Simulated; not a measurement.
# Rh4Tb2, LDA: a self-consistent calculation at fixed positions

Program: an electronic-structure code (development build), plane waves with its own PAW datasets. The cell is strained, with displaced atoms. It was generated, and needn't be a real material.

## Input

Lengths are in Å, energies in eV and positions fractional. Keys for the starting density, mixing and convergence are left out.

```yaml
crystal:
  lattice:
    - [-0.00079, 3.731197, 3.70807]
    - [3.76547, -0.027569, 3.734849]
    - [3.75592, 3.748427, -0.018019]
  symmetry: { detect: false, time_reversal: true }
  atoms:
    - { symbol: Rh, position: [0.622418, 0.63143, 0.621647], spin: 1.0 }
    - { symbol: Rh, position: [0.115736, 0.628106, 0.63164], spin: 1.0 }
    - { symbol: Rh, position: [0.625287, 0.628478, 0.121427], spin: 1.0 }
    - { symbol: Rh, position: [0.615563, 0.132927, 0.631723], spin: 1.0 }
    - { symbol: Tb, position: [0.001663, 0.000562, 0.996209], spin: 6.0 }
    - { symbol: Tb, position: [0.264643, 0.241435, 0.247281], spin: 6.0 }
kpoints:
  mp_grid: { grid: [4, 4, 4], shift: [0.0, 0.0, 0.0] }
magnetization:
  spin_polarized: true
scf:
  occupations: { method: fermi_dirac, width: 0.0913 }
  lower_state_search: "off"
hamiltonian:
  pseudopotentials: { kind: paw }
  xc: lda
basis:
  ecutwfc: 420
```

## Result

- Free energy: -44586.3108 eV per cell, -7431.0518 eV per atom (its zero depends on the PAW datasets)
- Energy extrapolated to zero smearing: -44586.0740 eV per cell
- Valence electrons: 106
- k-points at the start of the run: 36
- Spin: collinear
- Total spin moment of the cell: about 12.1 μB

Electrons near each atom are the smooth valence density's integral over a sphere (radii in Å: Rh 1.40, Tb 1.40). The spheres may overlap, only waves up to 11 Å⁻¹ are summed, and the values aren't ionic charges. The spin moments are the program's own, from other spheres that don't overlap.

| Atom | Electrons | Spin moment, μB |
|---|---|---|
| Rh 1 | 16.42 | 0.03 |
| Rh 2 | 16.42 | 0.03 |
| Rh 3 | 16.41 | 0.03 |
| Rh 4 | 16.41 | 0.03 |
| Tb 5 | 16.86 | 5.91 |
| Tb 6 | 16.86 | 5.91 |

Long-wave Fourier components of the smooth valence density, as its integral over the cell times exp(-iG·r), in electrons:

| h k l | d, Å | Re | Im |
|---|---|---|---|
| 0 1 0 | 4.353 | -3.51 | 4.89 |
| 0 0 1 | 4.338 | -3.52 | 5.75 |
| 1 0 0 | 4.311 | -6.08 | 4.34 |
| 1 1 1 | 4.310 | -4.60 | -4.12 |
| 0 1 1 | 3.761 | 0.17 | -0.70 |
| 1 0 1 | 3.753 | 0.26 | 1.19 |
| 1 1 0 | 3.730 | -1.19 | 0.32 |
| 0 1 -1 | 2.662 | 20.7 | 0.22 |
| 1 -1 0 | 2.660 | 20.6 | -2.65 |
| 1 1 2 | 2.653 | 20.6 | -1.21 |
| 1 2 1 | 2.652 | 20.6 | 1.18 |
| 1 0 -1 | 2.646 | 20.5 | -1.29 |
| 2 1 1 | 2.630 | 20.4 | -1.60 |
| 1 -1 1 | 2.272 | 19.4 | -19.6 |

This state isn't known to be the ground state. An open f shell has many self-consistent states, and a run often ends in a higher one.
